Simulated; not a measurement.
# Cl2N2Ti2, a composed functional: a self-consistent calculation at fixed positions

Program: an electronic-structure code (development build), plane waves with its own PAW datasets. The cell matches entry 1537490 of the Crystallography Open Database, at 1.043 times its volume per atom.

## Input

Lengths are in Å, energies in eV and positions fractional. Keys for the starting density, mixing and convergence are left out.

```yaml
crystal:
  lattice:
    - [3.99235383, 0.0, 0.0]
    - [0.0, 3.30380716, 0.0]
    - [0.0, 0.0, 7.91270941]
  atoms:
    - { symbol: Cl, position: [0.0, 0.0, 0.33] }
    - { symbol: Cl, position: [0.5, 0.5, 0.67] }
    - { symbol: "N", position: [0.0, 0.0, 0.95] }
    - { symbol: "N", position: [0.5, 0.5, 0.05] }
    - { symbol: Ti, position: [0.0, 0.5, 0.1], spin: 1.0 }
    - { symbol: Ti, position: [0.5, 0.0, 0.9], spin: 1.0 }
kpoints:
  mp_grid: { grid: [3, 3, 1], shift: [0, 0, 0] }
magnetization:
  spin_polarized: true
scf:
  occupations: { method: fermi_dirac, width: 0.0216 }
hamiltonian:
  pseudopotentials: { kind: paw }
  xc:
    exchange: hjs_pbesol
    correlation: pbesol
    exx: { coeff: 0.241, omega: 0.293 }
basis:
  ecutwfc: 420
```

## Result

The hybrid ran on the mesh above. Its free energy and density were then corrected to a 5×5×3 mesh, by adding the change that a PBEsol run showed between the two meshes.

- Free energy: -7864.5198 eV per cell, -1310.7533 eV per atom (its zero depends on the PAW datasets)
- Valence electrons: 48
- k-points at the start of the run: 4
- Spin: collinear, with every site's spin moment under 0.01 μB

Electrons near each atom are the smooth valence density's integral over a sphere (radii in Å: Cl 1.28, N 1.02, Ti 1.40). The spheres may overlap, only waves up to 11 Å⁻¹ are summed, and the values aren't ionic charges.

| Atom | Electrons |
|---|---|
| Cl 1 | 6.24 |
| Cl 2 | 6.24 |
| N 3 | 4.99 |
| N 4 | 4.99 |
| Ti 5 | 11.38 |
| Ti 6 | 11.38 |

Long-wave Fourier components of the smooth valence density, as its integral over the cell times exp(-iG·r), in electrons:

| h k l | d, Å | Re | Im |
|---|---|---|---|
| 0 0 1 | 7.913 | 20.5 | 0.00 |
| 0 0 2 | 3.956 | 6.90 | 0.00 |
| 1 0 1 | 3.564 | 0.00 | -14.5 |
| 1 0 -1 | 3.564 | 0.00 | 14.5 |
| 0 1 1 | 3.049 | 0.00 | 4.23 |
| 0 1 -1 | 3.049 | 0.00 | -4.23 |
| 1 0 2 | 2.810 | 0.00 | -3.78 |
| 1 0 -2 | 2.810 | 0.00 | 3.78 |
| 0 0 3 | 2.638 | 5.46 | 0.00 |
| 1 1 0 | 2.545 | -1.11 | 0.00 |
| 1 -1 0 | 2.545 | -1.11 | 0.00 |
| 0 1 2 | 2.536 | 0.00 | 19.6 |
| 0 1 -2 | 2.536 | 0.00 | -19.6 |
| 1 1 1 | 2.423 | -6.46 | 0.00 |

This state isn't known to be the ground state.
